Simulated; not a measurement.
# AsTaHf, HSE06: a self-consistent calculation at fixed positions

Program: an electronic-structure code (development build), plane waves with its own PAW datasets. The cell is a known structure type with other elements put in, at an estimated volume. It was generated, and needn't be a real material.

## Input

Lengths are in Å, energies in eV and positions fractional. Keys for the starting density, mixing and convergence are left out.

```yaml
crystal:
  lattice:
    - [1.983284, 3.435147, 0.0]
    - [-1.983284, 3.435147, 0.0]
    - [0.0, 0.0, 6.431707]
  atoms:
    - { symbol: As, position: [0.3333, 0.3334, 0.226] }
    - { symbol: Ta, position: [0.3333, 0.3334, 0.631] }
    - { symbol: Hf, position: [0.0, 0.0, 0.0] }
kpoints:
  mp_grid: { grid: [3, 3, 2], shift: [0, 0, 0] }
magnetization:
  spin_polarized: false
scf:
  occupations: { method: gaussian, width: 0.0798 }
hamiltonian:
  pseudopotentials: { kind: paw }
  xc: hse06
basis:
  ecutwfc: 420
```

## Result

The hybrid ran on the mesh above. Its free energy and density were then corrected to a 5×5×3 mesh, by adding the change that a PBE run showed between the two meshes.

- Free energy: -30508.7427 eV per cell, -10169.5809 eV per atom (its zero depends on the PAW datasets)
- Valence electrons: 54
- k-points at the start of the run: 8
- Spin: not polarised

Electrons near each atom are the smooth valence density's integral over a sphere (radii in Å: As 1.40, Ta 1.40, Hf 1.40). The spheres may overlap, only waves up to 11 Å⁻¹ are summed, and the values aren't ionic charges.

| Atom | Electrons |
|---|---|
| As 1 | 14.27 |
| Ta 2 | 10.63 |
| Hf 3 | 23.71 |

Long-wave Fourier components of the smooth valence density, as its integral over the cell times exp(-iG·r), in electrons:

| h k l | d, Å | Re | Im |
|---|---|---|---|
| 0 0 1 | 6.432 | 18.0 | -5.42 |
| 0 1 0 | 3.435 | 9.55 | -15.8 |
| 1 1 0 | 3.435 | 9.56 | 15.8 |
| 1 0 0 | 3.435 | 9.56 | -15.8 |
| 0 0 2 | 3.216 | 7.18 | -9.93 |
| 0 1 1 | 3.030 | 14.2 | 5.12 |
| 0 1 -1 | 3.030 | 23.4 | -0.26 |
| 1 0 1 | 3.030 | 14.2 | 5.12 |
| 1 0 -1 | 3.030 | 23.4 | -0.25 |
| 1 1 1 | 3.030 | 23.4 | 0.25 |
| 1 1 -1 | 3.030 | 14.2 | -5.12 |
| 0 1 2 | 2.348 | 12.3 | 10.5 |
| 0 1 -2 | 2.348 | 24.5 | 3.63 |
| 1 0 2 | 2.348 | 12.3 | 10.5 |

This state isn't known to be the ground state.
